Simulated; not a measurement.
# In, HSE06 with spin-orbit coupling: a self-consistent calculation at fixed positions

Program: an electronic-structure code (development build), plane waves with its own PAW datasets. The cell is a known structure type with other elements put in, then strained and with its atoms displaced. It was generated, and needn't be a real material.

## Input

Lengths are in Å, energies in eV and positions fractional. Keys for the starting density, mixing and convergence are left out.

```yaml
crystal:
  lattice:
    - [-0.03232, 2.365408, 2.436879]
    - [2.324411, -0.032075, 2.436635]
    - [2.377447, 2.418199, -0.085111]
  atoms:
    - { symbol: In, position: [0.962922, 0.010003, 0.00288] }
kpoints:
  mp_grid: { grid: [4, 4, 4], shift: [0, 0, 0] }
magnetization:
  noncollinear: true
  spin_orbit: true
scf:
  occupations: { method: cold, width: 0.0583 }
hamiltonian:
  pseudopotentials: { kind: paw_fr }
  xc: hse06
basis:
  ecutwfc: 420
```

## Result

The hybrid ran on the mesh above. Its free energy and density were then corrected to a 6×6×6 mesh, by adding the change that a PBE run showed between the two meshes.

- Free energy: -5599.7684 eV per cell, -5599.7684 eV per atom (its zero depends on the PAW datasets)
- Valence electrons: 13
- k-points at the start of the run: 36
- Spin: spinor wavefunctions, with every site's spin moment under 0.01 μB

Electrons near each atom are the smooth valence density's integral over a sphere (radii in Å: In 1.40). The spheres may overlap, only waves up to 11 Å⁻¹ are summed, and the values aren't ionic charges.

| Atom | Electrons |
|---|---|
| In 1 | 11.31 |

Long-wave Fourier components of the smooth valence density, as its integral over the cell times exp(-iG·r), in electrons:

| h k l | d, Å | Re | Im |
|---|---|---|---|
| 0 0 1 | 2.863 | 7.22 | -0.13 |
| 1 0 0 | 2.783 | 6.84 | 1.62 |
| 0 1 0 | 2.780 | 6.98 | -0.44 |
| 1 1 1 | 2.734 | 6.81 | 1.04 |
| 1 1 0 | 2.477 | 6.12 | 1.05 |
| 1 0 1 | 2.407 | 5.90 | 1.29 |
| 0 1 1 | 2.366 | 5.89 | -0.48 |
| 0 1 -1 | 1.757 | 3.90 | -0.17 |
| 1 0 -1 | 1.742 | 3.73 | 0.96 |
| 2 1 1 | 1.697 | 3.40 | 1.38 |
| 1 1 2 | 1.694 | 3.63 | 0.49 |
| 1 2 1 | 1.682 | 3.60 | 0.32 |
| 1 -1 0 | 1.681 | 3.45 | 1.05 |
| 1 1 -1 | 1.514 | 2.86 | 0.55 |

This state isn't known to be the ground state.
